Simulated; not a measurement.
# RbNbO3, BLYP: a self-consistent calculation at fixed positions

Program: an electronic-structure code (development build), plane waves with its own PAW datasets. The cell is strained, with displaced atoms. It was generated, and needn't be a real material.

## Input

Lengths are in Å, energies in eV and positions fractional. Keys for the starting density, mixing and convergence are left out.

```yaml
crystal:
  lattice:
    - [4.054269, 0.12209, 0.110076]
    - [0.12209, 3.839179, 0.135947]
    - [0.118491, 0.14634, 4.367257]
  atoms:
    - { symbol: Rb, position: [0.020416, 0.022821, 0.958442] }
    - { symbol: Nb, position: [0.475407, 0.521917, 0.483628] }
    - { symbol: O, position: [0.551742, 0.474239, 0.937209] }
    - { symbol: O, position: [0.543474, 0.055343, 0.448203] }
    - { symbol: O, position: [0.983182, 0.589832, 0.465106] }
kpoints:
  mp_grid: { grid: [5, 5, 4], shift: [0.5, 0.5, 0.5] }
magnetization:
  spin_polarized: false
scf:
  occupations: { method: fermi_dirac }
  lower_state_search: "off"
hamiltonian:
  pseudopotentials: { kind: paw }
  xc: blyp
basis:
  ecutwfc: 420
```

## Result

- Free energy: -9556.8206 eV per cell, -1911.3641 eV per atom (its zero depends on the PAW datasets)
- Energy extrapolated to zero smearing: -9556.8206 eV per cell
- Valence electrons: 40
- k-points at the start of the run: 50
- Spin: not polarised

Electrons near each atom are the smooth valence density's integral over a sphere (radii in Å: Rb 1.40, Nb 1.40, O 0.95). The spheres may overlap, only waves up to 11 Å⁻¹ are summed, and the values aren't ionic charges.

| Atom | Electrons |
|---|---|
| Rb 1 | 7.60 |
| Nb 2 | 11.86 |
| O 3 | 5.66 |
| O 4 | 5.83 |
| O 5 | 5.73 |

Long-wave Fourier components of the smooth valence density, as the integral over the cell of the density times exp(-iG·r), in electrons:

| h k l | d, Å | Re | Im |
|---|---|---|---|
| 0 0 1 | 4.355 | -8.38 | -0.12 |
| 1 0 0 | 4.044 | -7.51 | 1.56 |
| 0 1 0 | 3.828 | -7.31 | 0.48 |
| 1 0 1 | 3.042 | 6.34 | 0.69 |
| 0 1 1 | 2.975 | 6.56 | -3.53 |
| 1 0 -1 | 2.891 | 5.97 | -0.20 |
| 1 1 0 | 2.866 | 6.90 | 2.89 |
| 0 1 -1 | 2.785 | 4.94 | -2.23 |
| 1 -1 0 | 2.701 | 5.46 | -3.17 |
| 1 1 1 | 2.494 | 9.28 | -1.85 |
| 1 -1 -1 | 2.309 | 7.04 | -3.70 |
| 1 1 -1 | 2.305 | 5.54 | -8.15 |
| 1 -1 1 | 2.283 | 7.32 | 2.80 |
| 0 0 2 | 2.178 | 14.5 | 8.05 |

This state isn't known to be the ground state.
